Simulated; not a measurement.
# Zn2As2Li2, PBE: a self-consistent calculation at fixed positions

Program: an electronic-structure code (development build), plane waves with its own PAW datasets. The cell is a known structure type with other elements put in, at an estimated volume. It was generated, and needn't be a real material.

## Input

Lengths are in Å, energies in eV and positions fractional. Keys for the starting density, mixing and convergence are left out.

```yaml
crystal:
  lattice:
    - [4.291197, 0.0, 0.0]
    - [0.0, 4.291197, 0.0]
    - [0.0, 0.0, 6.21987]
  atoms:
    - { symbol: Zn, position: [0.0, 0.0, 0.0] }
    - { symbol: Zn, position: [0.5, 0.5, 0.0] }
    - { symbol: As, position: [0.0, 0.5, 0.758] }
    - { symbol: As, position: [0.5, 0.0, 0.242] }
    - { symbol: Li, position: [0.0, 0.0, 0.5] }
    - { symbol: Li, position: [0.5, 0.5, 0.5] }
kpoints:
  mp_grid: { grid: [4, 4, 3], shift: [0.0, 0.0, 0.0] }
magnetization:
  spin_polarized: false
scf:
  occupations: { method: fermi_dirac }
  lower_state_search: "off"
hamiltonian:
  pseudopotentials: { kind: paw }
  xc: pbe
basis:
  ecutwfc: 420
```

## Result

- Free energy: -16762.3972 eV per cell, -2793.7329 eV per atom (its zero depends on the PAW datasets)
- Energy extrapolated to zero smearing: -16762.3908 eV per cell
- Valence electrons: 60
- k-points at the start of the run: 12
- Spin: not polarised

Electrons near each atom are the smooth valence density's integral over a sphere (radii in Å: Zn 1.40, As 1.40, Li 1.40). The spheres may overlap, only waves up to 11 Å⁻¹ are summed, and the values aren't ionic charges.

| Atom | Electrons |
|---|---|
| Zn 1 | 11.14 |
| Zn 2 | 11.14 |
| As 3 | 14.17 |
| As 4 | 14.17 |
| Li 5 | 2.67 |
| Li 6 | 2.67 |

Long-wave Fourier components of the smooth valence density, as the integral over the cell of the density times exp(-iG·r), in electrons:

| h k l | d, Å | Re | Im |
|---|---|---|---|
| 0 0 1 | 6.220 | 17.9 | 0.00 |
| 0 1 1 | 3.532 | 0.00 | -22.3 |
| 0 1 -1 | 3.532 | 0.00 | 22.3 |
| 1 0 1 | 3.532 | 0.00 | 22.3 |
| 1 0 -1 | 3.532 | 0.00 | -22.3 |
| 0 0 2 | 3.110 | 0.30 | 0.00 |
| 1 1 0 | 3.034 | 0.25 | 0.00 |
| 1 -1 0 | 3.034 | 0.25 | 0.00 |
| 1 1 1 | 2.727 | 11.5 | 0.00 |
| 1 1 -1 | 2.727 | 11.5 | 0.00 |
| 1 -1 1 | 2.727 | 11.5 | 0.00 |
| 1 -1 -1 | 2.727 | 11.5 | 0.00 |
| 0 1 2 | 2.518 | 0.00 | -1.74 |
| 0 1 -2 | 2.518 | 0.00 | 1.74 |

This state isn't known to be the ground state.
